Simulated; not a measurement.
# Si2Nd2Cu2, a composed functional: a self-consistent calculation at fixed positions

Program: an electronic-structure code (development build), plane waves with its own PAW datasets. The cell is a known structure type with other elements put in, at an estimated volume. It was generated, and needn't be a real material.

## Input

Lengths are in Å, energies in eV and positions fractional. Keys for the starting density, mixing and convergence are left out.

```yaml
crystal:
  lattice:
    - [4.25118785, 0.0, 0.0]
    - [-2.12559393, 3.68163698, 0.0]
    - [0.0, 0.0, 7.37530648]
  atoms:
    - { symbol: Si, position: [0.3333, 0.6667, 0.75] }
    - { symbol: Si, position: [0.6666, 0.3333, 0.25] }
    - { symbol: Nd, position: [0.0, 0.0, 0.0] }
    - { symbol: Nd, position: [0.0, 0.0, 0.5] }
    - { symbol: Cu, position: [0.3333, 0.6667, 0.25] }
    - { symbol: Cu, position: [0.6666, 0.3333, 0.75] }
kpoints:
  mp_grid: { grid: [5, 5, 3], shift: [0.0, 0.0, 0.0] }
magnetization:
  spin_polarized: false
scf:
  occupations: { method: gaussian, width: 0.0399 }
  lower_state_search: "off"
hamiltonian:
  pseudopotentials: { kind: paw }
  xc: { exchange: { rpw86: 0.29, pbe: 0.71 }, correlation: pbesol }
basis:
  ecutwfc: 420
```

## Result

- Free energy: -29279.5811 eV per cell, -4879.9302 eV per atom (its zero depends on the PAW datasets)
- Energy extrapolated to zero smearing: -29279.5535 eV per cell
- Valence electrons: 74
- k-points at the start of the run: 18
- Spin: not polarised

Electrons near each atom are the smooth valence density's integral over a sphere (radii in Å: Si 1.40, Nd 1.40, Cu 1.40). The spheres may overlap, only waves up to 11 Å⁻¹ are summed, and the values aren't ionic charges.

| Atom | Electrons |
|---|---|
| Si 1 | 3.49 |
| Si 2 | 3.49 |
| Nd 3 | 11.57 |
| Nd 4 | 11.57 |
| Cu 5 | 18.72 |
| Cu 6 | 18.72 |

Long-wave Fourier components of the smooth valence density, as its integral over the cell times exp(-iG·r), in electrons:

| h k l | d, Å | Re | Im |
|---|---|---|---|
| 0 0 2 | 3.688 | -18.7 | 0.00 |
| 0 1 0 | 3.682 | -1.27 | 0.00 |
| 1 0 0 | 3.682 | -1.28 | -0.01 |
| 1 -1 0 | 3.682 | -1.28 | -0.01 |
| 0 1 1 | 3.294 | 23.8 | 0.00 |
| 0 1 -1 | 3.294 | -23.8 | 0.00 |
| 1 -1 1 | 3.294 | 23.8 | 0.01 |
| 1 -1 -1 | 3.294 | -23.8 | -0.01 |
| 1 0 1 | 3.294 | -23.8 | -0.01 |
| 1 0 -1 | 3.294 | 23.8 | 0.01 |
| 0 1 2 | 2.605 | 24.9 | 0.00 |
| 0 1 -2 | 2.605 | 24.9 | 0.00 |
| 1 0 2 | 2.605 | 24.9 | 0.00 |
| 1 0 -2 | 2.605 | 24.9 | 0.00 |

This state isn't known to be the ground state.
